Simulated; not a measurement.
# Be2Fe3Al3, r2SCAN: a self-consistent calculation at fixed positions

Program: an electronic-structure code (development build), plane waves with its own PAW datasets. The cell is a stack of two films. It was generated, and needn't be a real material.

## Input

Lengths are in Å, energies in eV and positions fractional. Keys for the starting density, mixing and convergence are left out.

```yaml
crystal:
  lattice:
    - [2.555341, -0.021786, -0.008392]
    - [-0.027229, 3.182234, -0.005595]
    - [-0.036269, -0.019347, 10.896905]
  atoms:
    - { symbol: Be, position: [0.330462, 0.069912, 0.13255] }
    - { symbol: Be, position: [0.42253, 0.652362, 0.028563] }
    - { symbol: Fe, position: [0.813531, 0.806308, 0.250068] }
    - { symbol: Fe, position: [0.83486, 0.819918, 0.514787] }
    - { symbol: Fe, position: [0.844428, 0.797395, 0.774798] }
    - { symbol: Al, position: [0.373438, 0.262845, 0.40591] }
    - { symbol: Al, position: [0.345907, 0.317577, 0.646342] }
    - { symbol: Al, position: [0.342336, 0.330062, 0.913362] }
kpoints:
  mp_grid: { grid: [7, 6, 2], shift: [0.0, 0.0, 0.5] }
magnetization:
  spin_polarized: false
scf:
  occupations: { method: methfessel_paxton, width: 0.1708 }
  lower_state_search: "off"
hamiltonian:
  pseudopotentials: { kind: paw }
  xc: r2scan
basis:
  ecutwfc: 500
```

## Result

- Free energy: -15258.5948 eV per cell, -1907.3244 eV per atom (its zero depends on the PAW datasets)
- Energy extrapolated to zero smearing: -15258.5899 eV per cell
- Valence electrons: 61
- k-points at the start of the run: 42
- Spin: not polarised

Electrons near each atom are the smooth valence density's integral over a sphere (radii in Å: Be 1.31, Fe 1.40, Al 1.40). The spheres may overlap, only waves up to 11 Å⁻¹ are summed, and the values aren't ionic charges.

| Atom | Electrons |
|---|---|
| Be 1 | 2.70 |
| Be 2 | 2.51 |
| Fe 3 | 15.99 |
| Fe 4 | 16.41 |
| Fe 5 | 16.14 |
| Al 6 | 2.90 |
| Al 7 | 2.84 |
| Al 8 | 2.91 |

Long-wave Fourier components of the smooth valence density, as its integral over the cell times exp(-iG·r), in electrons:

| h k l | d, Å | Re | Im |
|---|---|---|---|
| 0 0 1 | 10.897 | -11.6 | 1.59 |
| 0 0 2 | 5.448 | -11.6 | 1.41 |
| 0 0 3 | 3.632 | -16.8 | 4.15 |
| 0 1 0 | 3.182 | 12.3 | 31.7 |
| 0 1 -1 | 3.057 | -3.69 | -7.08 |
| 0 1 1 | 3.051 | -5.33 | -9.05 |
| 0 1 -2 | 2.752 | -1.53 | -9.96 |
| 0 1 2 | 2.743 | -3.82 | -10.6 |
| 0 0 4 | 2.724 | 29.0 | -9.74 |
| 1 0 0 | 2.555 | 14.1 | 26.0 |
| 1 0 -1 | 2.491 | -4.73 | -9.97 |
| 1 0 1 | 2.484 | -4.50 | -5.44 |
| 0 1 -3 | 2.398 | -2.62 | -14.5 |
| 0 1 3 | 2.389 | -9.04 | -10.8 |

This state isn't known to be the ground state.
